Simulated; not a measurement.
# Ba2F2Zn2Sb2, a composed functional: a self-consistent calculation at fixed positions

Program: an electronic-structure code (development build), plane waves with its own PAW datasets. The cell is a known structure type with other elements put in, at an estimated volume, with no exact symmetry. It was generated, and needn't be a real material.

## Input

Lengths are in Å, energies in eV and positions fractional. Keys for the starting density, mixing and convergence are left out.

```yaml
crystal:
  lattice:
    - [4.49901791, -0.08853708, -0.03445168]
    - [-0.08853708, 4.42235285, 0.05717264]
    - [-0.07590653, 0.12596679, 9.77079685]
  atoms:
    - { symbol: Ba, position: [0.789919, 0.765918, 0.368423] }
    - { symbol: Ba, position: [0.212875, 0.222187, 0.613566] }
    - { symbol: F, position: [0.170917, 0.664663, 0.497695] }
    - { symbol: F, position: [0.727978, 0.253385, 0.54228] }
    - { symbol: Zn, position: [0.228012, 0.677348, 0.988847] }
    - { symbol: Zn, position: [0.695286, 0.271533, 0.968199] }
    - { symbol: Sb, position: [0.317334, 0.360196, 0.162862] }
    - { symbol: Sb, position: [0.732816, 0.711852, 0.850214] }
kpoints:
  mp_grid: { grid: [4, 4, 2], shift: [0.5, 0.5, 0.5] }
magnetization:
  spin_polarized: false
scf:
  occupations: { method: fermi_dirac }
  lower_state_search: "off"
hamiltonian:
  pseudopotentials: { kind: paw }
  xc: { exchange: { rpw86: 0.6, b88: 0.4 }, correlation: pbe }
basis:
  ecutwfc: 420
```

## Result

- Free energy: -33342.7233 eV per cell, -4167.8404 eV per atom (its zero depends on the PAW datasets)
- Energy extrapolated to zero smearing: -33342.7223 eV per cell
- Valence electrons: 88
- k-points at the start of the run: 16
- Spin: not polarised

Electrons near each atom are the smooth valence density's integral over a sphere (radii in Å: Ba 1.40, F 0.96, Zn 1.40, Sb 1.40). The spheres may overlap, only waves up to 11 Å⁻¹ are summed, and the values aren't ionic charges.

| Atom | Electrons |
|---|---|
| Ba 1 | 7.46 |
| Ba 2 | 7.51 |
| F 3 | 6.81 |
| F 4 | 6.76 |
| Zn 5 | 11.54 |
| Zn 6 | 11.47 |
| Sb 7 | 13.39 |
| Sb 8 | 13.42 |

Long-wave Fourier components of the smooth valence density, as its integral over the cell times exp(-iG·r), in electrons:

| h k l | d, Å | Re | Im |
|---|---|---|---|
| 0 0 1 | 9.768 | 12.4 | 3.38 |
| 0 0 2 | 4.884 | 22.6 | 2.98 |
| 1 0 0 | 4.496 | -3.07 | 1.15 |
| 0 1 0 | 4.419 | -17.6 | 0.49 |
| 1 0 -1 | 4.107 | 4.34 | -1.46 |
| 0 1 1 | 4.065 | -14.2 | 5.84 |
| 1 0 1 | 4.061 | -22.1 | 2.46 |
| 0 1 -1 | 3.988 | -2.67 | -1.39 |
| 1 0 -2 | 3.332 | 26.7 | -3.06 |
| 0 1 2 | 3.319 | -28.8 | 1.29 |
| 1 0 2 | 3.284 | -20.8 | 1.12 |
| 0 0 3 | 3.256 | -7.13 | 13.9 |
| 0 1 -2 | 3.236 | 19.3 | -2.52 |
| 1 -1 0 | 3.215 | -1.15 | -1.08 |

This state isn't known to be the ground state.
